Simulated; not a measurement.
# Cr4As2, r2SCAN: a self-consistent calculation at fixed positions

Program: an electronic-structure code (development build), plane waves with its own PAW datasets. The cell is strained, with displaced atoms. It was generated, and needn't be a real material.

## Input

Lengths are in Å, energies in eV and positions fractional. Keys for the starting density, mixing and convergence are left out.

```yaml
crystal:
  lattice:
    - [3.567923, -0.02829, -0.006222]
    - [-0.02829, 3.57439, -0.021331]
    - [-0.010987, -0.037669, 6.380851]
  atoms:
    - { symbol: Cr, position: [0.99759, 0.010408, 0.991024] }
    - { symbol: Cr, position: [0.504852, 0.485832, 0.987574] }
    - { symbol: Cr, position: [0.495424, 0.997755, 0.672145] }
    - { symbol: Cr, position: [0.010256, 0.48984, 0.325562] }
    - { symbol: As, position: [0.498942, 0.984506, 0.271352] }
    - { symbol: As, position: [0.997654, 0.491874, 0.728833] }
kpoints:
  mp_grid: { grid: [5, 5, 3], shift: [0.0, 0.0, 0.5] }
magnetization:
  spin_polarized: false
scf:
  occupations: { method: fermi_dirac }
  lower_state_search: "off"
hamiltonian:
  pseudopotentials: { kind: paw }
  xc: r2scan
basis:
  ecutwfc: 500
```

## Result

- Free energy: -23258.6098 eV per cell, -3876.4350 eV per atom (its zero depends on the PAW datasets)
- Energy extrapolated to zero smearing: -23258.4763 eV per cell
- Valence electrons: 86
- k-points at the start of the run: 38
- Spin: not polarised

Electrons near each atom are the smooth valence density's integral over a sphere (radii in Å: Cr 1.40, As 1.40). The spheres may overlap, only waves up to 11 Å⁻¹ are summed, and the values aren't ionic charges.

| Atom | Electrons |
|---|---|
| Cr 1 | 13.94 |
| Cr 2 | 13.95 |
| Cr 3 | 13.52 |
| Cr 4 | 13.44 |
| As 5 | 14.57 |
| As 6 | 14.70 |

Long-wave Fourier components of the smooth valence density, as the integral over the cell of the density times exp(-iG·r), in electrons:

| h k l | d, Å | Re | Im |
|---|---|---|---|
| 0 0 1 | 6.380 | 9.99 | 1.63 |
| 0 1 0 | 3.574 | 0.00 | -1.64 |
| 1 0 0 | 3.568 | -0.02 | -0.41 |
| 0 0 2 | 3.190 | -12.0 | 2.51 |
| 0 1 -1 | 3.134 | -1.07 | 2.12 |
| 1 0 -1 | 3.119 | 0.72 | -2.27 |
| 1 0 1 | 3.109 | -0.41 | 3.97 |
| 0 1 1 | 3.102 | 0.85 | -4.82 |
| 1 -1 0 | 2.545 | -17.9 | 1.76 |
| 1 1 0 | 2.505 | -17.6 | -1.78 |
| 0 1 -2 | 2.394 | -0.07 | 7.30 |
| 1 0 -2 | 2.382 | -0.34 | -7.20 |
| 1 0 2 | 2.374 | 0.10 | 8.62 |
| 1 -1 1 | 2.369 | 26.4 | 0.17 |

This state isn't known to be the ground state. Spin polarisation was switched off, and a magnetic state may lie much lower.
